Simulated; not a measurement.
# Y2Al2B2, PBE: a self-consistent calculation at fixed positions

Program: an electronic-structure code (development build), plane waves with its own PAW datasets. The cell is a known structure type with other elements put in, then strained and with its atoms displaced. It was generated, and needn't be a real material.

## Input

Lengths are in Å, energies in eV and positions fractional. Keys for the starting density, mixing and convergence are left out.

```yaml
crystal:
  lattice:
    - [3.498471, 0.008661, 0.093417]
    - [1.730381, -7.33956, 0.018092]
    - [-0.090217, -0.012695, -3.379954]
  atoms:
    - { symbol: "Y", position: [0.093184, 0.824676, 0.753494] }
    - { symbol: "Y", position: [0.889194, 0.180161, 0.244971] }
    - { symbol: Al, position: [0.309027, 0.388045, 0.73674] }
    - { symbol: Al, position: [0.699113, 0.609858, 0.235527] }
    - { symbol: B, position: [0.457705, 0.068998, 0.747822] }
    - { symbol: B, position: [0.543163, 0.935859, 0.274326] }
kpoints:
  mp_grid: { grid: [5, 3, 5], shift: [0.0, 0.5, 0.5] }
magnetization:
  spin_polarized: false
scf:
  occupations: { method: gaussian, width: 0.0116 }
  lower_state_search: "off"
hamiltonian:
  pseudopotentials: { kind: paw }
  xc: pbe
basis:
  ecutwfc: 420
```

## Result

- Free energy: -9084.0361 eV per cell, -1514.0060 eV per atom (its zero depends on the PAW datasets)
- Energy extrapolated to zero smearing: -9084.0360 eV per cell
- Valence electrons: 34
- k-points at the start of the run: 38
- Spin: not polarised

Electrons near each atom are the smooth valence density's integral over a sphere (radii in Å: Y 1.40, Al 1.40, B 1.15). The spheres may overlap, only waves up to 11 Å⁻¹ are summed, and the values aren't ionic charges.

| Atom | Electrons |
|---|---|
| Y 1 | 9.38 |
| Y 2 | 9.40 |
| Al 3 | 2.21 |
| Al 4 | 2.17 |
| B 5 | 3.00 |
| B 6 | 2.99 |

Long-wave Fourier components of the smooth valence density, as its integral over the cell times exp(-iG·r), in electrons:

| h k l | d, Å | Re | Im |
|---|---|---|---|
| 0 1 0 | 7.344 | 9.74 | -0.23 |
| 0 2 0 | 3.672 | -5.18 | 0.17 |
| 1 0 0 | 3.403 | 6.04 | 0.59 |
| 1 1 0 | 3.396 | 7.02 | 0.52 |
| 0 0 1 | 3.376 | 0.03 | 0.02 |
| 0 1 1 | 3.076 | -7.96 | 0.08 |
| 0 1 -1 | 3.059 | 7.69 | -0.22 |
| 1 -1 0 | 2.851 | -3.14 | -0.18 |
| 1 2 0 | 2.838 | -1.69 | 0.06 |
| 0 2 1 | 2.495 | -5.49 | -0.02 |
| 0 2 -1 | 2.476 | 4.92 | -0.32 |
| 1 0 -1 | 2.464 | -5.26 | -0.23 |
| 1 1 -1 | 2.457 | 4.56 | 0.14 |
| 0 3 0 | 2.448 | -7.36 | 0.34 |

This state isn't known to be the ground state.
